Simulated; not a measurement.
# Sr, PBE: a self-consistent calculation at fixed positions

Program: an electronic-structure code (development build), plane waves with its own PAW datasets. The system is an isolated atom, molecule or cluster in a periodic box.

## Input

Lengths are in Å, energies in eV and positions fractional. Keys for the starting density, mixing and convergence are left out.

```yaml
crystal:
  lattice:
    - [8.537705, 0.0, 0.0]
    - [0.0, 8.693221, 0.0]
    - [0.0, 0.0, 7.786238]
  atoms:
    - { symbol: Sr, position: [0.26079, 0.458249, 0.765354] }
kpoints:
  mp_grid: { grid: [1, 1, 1], shift: [0.0, 0.0, 0.0] }
magnetization:
  spin_polarized: false
scf:
  occupations: { method: fermi_dirac }
  lower_state_search: "off"
hamiltonian:
  pseudopotentials: { kind: paw }
  xc: pbe
basis:
  ecutwfc: 420
```

## Result

- Free energy: -3542.9040 eV per cell, -3542.9040 eV per atom (its zero depends on the PAW datasets)
- Energy extrapolated to zero smearing: -3542.9039 eV per cell
- Valence electrons: 10
- k-points at the start of the run: 1
- Spin: not polarised

Electrons near each atom are the smooth valence density's integral over a sphere (radii in Å: Sr 1.40). The spheres may overlap, only waves up to 11 Å⁻¹ are summed, and the values aren't ionic charges.

| Atom | Electrons |
|---|---|
| Sr 1 | 7.86 |

Long-wave Fourier components of the smooth valence density, as its integral over the cell times exp(-iG·r), in electrons:

| h k l | d, Å | Re | Im |
|---|---|---|---|
| 0 1 0 | 8.693 | -8.34 | -2.24 |
| 1 0 0 | 8.538 | -0.58 | -8.57 |
| 0 0 1 | 7.786 | 0.80 | 8.27 |
| 1 1 0 | 6.091 | -1.48 | 7.49 |
| 1 -1 0 | 6.091 | 2.47 | 7.22 |
| 0 1 1 | 5.800 | 1.23 | -7.33 |
| 0 1 -1 | 5.800 | -2.61 | 6.96 |
| 1 0 1 | 5.753 | 7.30 | -1.21 |
| 1 0 -1 | 5.753 | -7.40 | -0.21 |
| 1 1 1 | 4.798 | -6.69 | -0.66 |
| 1 1 -1 | 4.798 | 6.44 | 1.93 |
| 1 -1 1 | 4.798 | -6.12 | 2.78 |
| 1 -1 -1 | 4.798 | 6.55 | -1.56 |
| 0 2 0 | 4.347 | 5.52 | 3.19 |

This state isn't known to be the ground state.
